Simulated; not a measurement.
# Tb4Hg5, r2SCAN +U: a self-consistent calculation at fixed positions

Program: an electronic-structure code (development build), plane waves with its own PAW datasets. The cell is a known structure type with other elements put in, then strained and with its atoms displaced. It was generated, and needn't be a real material.

## Input

Lengths are in Å, energies in eV and positions fractional. Keys for the starting density, mixing and convergence are left out.

```yaml
crystal:
  lattice:
    - [-0.025465, 3.73755, 0.00909]
    - [8.599969, -1.92751, 0.002246]
    - [1.771786, -0.030857, -7.887826]
  atoms:
    - { symbol: Tb, position: [0.604449, 0.273664, 0.925482] }
    - { symbol: Tb, position: [0.413331, 0.707341, 0.071019] }
    - { symbol: Tb, position: [0.97428, 0.953607, 0.242689] }
    - { symbol: Tb, position: [0.039653, 0.986958, 0.806533] }
    - { symbol: Hg, position: [0.509437, 0.015241, 0.465677] }
    - { symbol: Hg, position: [0.150224, 0.333062, 0.183744] }
    - { symbol: Hg, position: [0.795098, 0.635429, 0.803644] }
    - { symbol: Hg, position: [0.18863, 0.329291, 0.645619] }
    - { symbol: Hg, position: [0.829185, 0.645229, 0.347865] }
kpoints:
  mp_grid: { grid: [5, 2, 3], shift: [0.0, 0.5, 0.5] }
magnetization:
  spin_polarized: false
scf:
  occupations: { method: fermi_dirac }
hamiltonian:
  pseudopotentials: { kind: paw }
  xc: r2scan
  hubbard:
    projectors: all-electron-ortho-atomic
    sites: [{ species: Hg, l: d, u_eff: 6.1 }]
basis:
  ecutwfc: 500
```

## Result

- Free energy: -108942.1530 eV per cell, -12104.6837 eV per atom (its zero depends on the PAW datasets)
- Energy extrapolated to zero smearing: -108941.8335 eV per cell
- Valence electrons: 176
- k-points at the start of the run: 15
- Spin: not polarised

Electrons near each atom are the smooth valence density's integral over a sphere (radii in Å: Tb 1.40, Hg 1.40). The spheres may overlap, only waves up to 11 Å⁻¹ are summed, and the values aren't ionic charges.

| Atom | Electrons |
|---|---|
| Tb 1 | 16.90 |
| Tb 2 | 16.94 |
| Tb 3 | 17.03 |
| Tb 4 | 16.85 |
| Hg 5 | 18.75 |
| Hg 6 | 18.68 |
| Hg 7 | 18.68 |
| Hg 8 | 18.68 |
| Hg 9 | 18.76 |

Eigenvalues of the Hubbard occupation matrices (for one spin):

- Hg 5 5d: 0.98 0.99 0.99 0.99 1.00
- Hg 6 5d: 0.99 0.99 0.99 0.99 0.99
- Hg 7 5d: 0.99 0.99 0.99 0.99 0.99
- Hg 8 5d: 0.99 0.99 0.99 0.99 0.99
- Hg 9 5d: 0.98 0.99 0.99 0.99 0.99

Long-wave Fourier components of the smooth valence density, as its integral over the cell times exp(-iG·r), in electrons:

| h k l | d, Å | Re | Im |
|---|---|---|---|
| 0 1 0 | 8.380 | 3.62 | 0.47 |
| 0 0 1 | 7.889 | 11.5 | -4.63 |
| 0 1 1 | 6.495 | 1.64 | -2.48 |
| 0 1 -1 | 5.205 | -26.0 | 5.71 |
| 0 2 0 | 4.190 | -6.98 | 0.17 |
| 0 2 1 | 4.088 | -24.5 | 1.17 |
| 0 0 2 | 3.945 | -24.4 | 12.2 |
| 0 1 2 | 3.913 | -14.7 | 6.37 |
| 1 -1 0 | 3.657 | 29.8 | -6.37 |
| 1 0 0 | 3.638 | 14.4 | 2.41 |
| 0 2 -1 | 3.405 | -29.5 | 3.06 |
| 1 -1 -1 | 3.386 | -10.1 | -2.47 |
| 1 0 1 | 3.359 | -6.40 | -3.00 |
| 0 1 -2 | 3.302 | 20.9 | -17.3 |

This state isn't known to be the ground state.
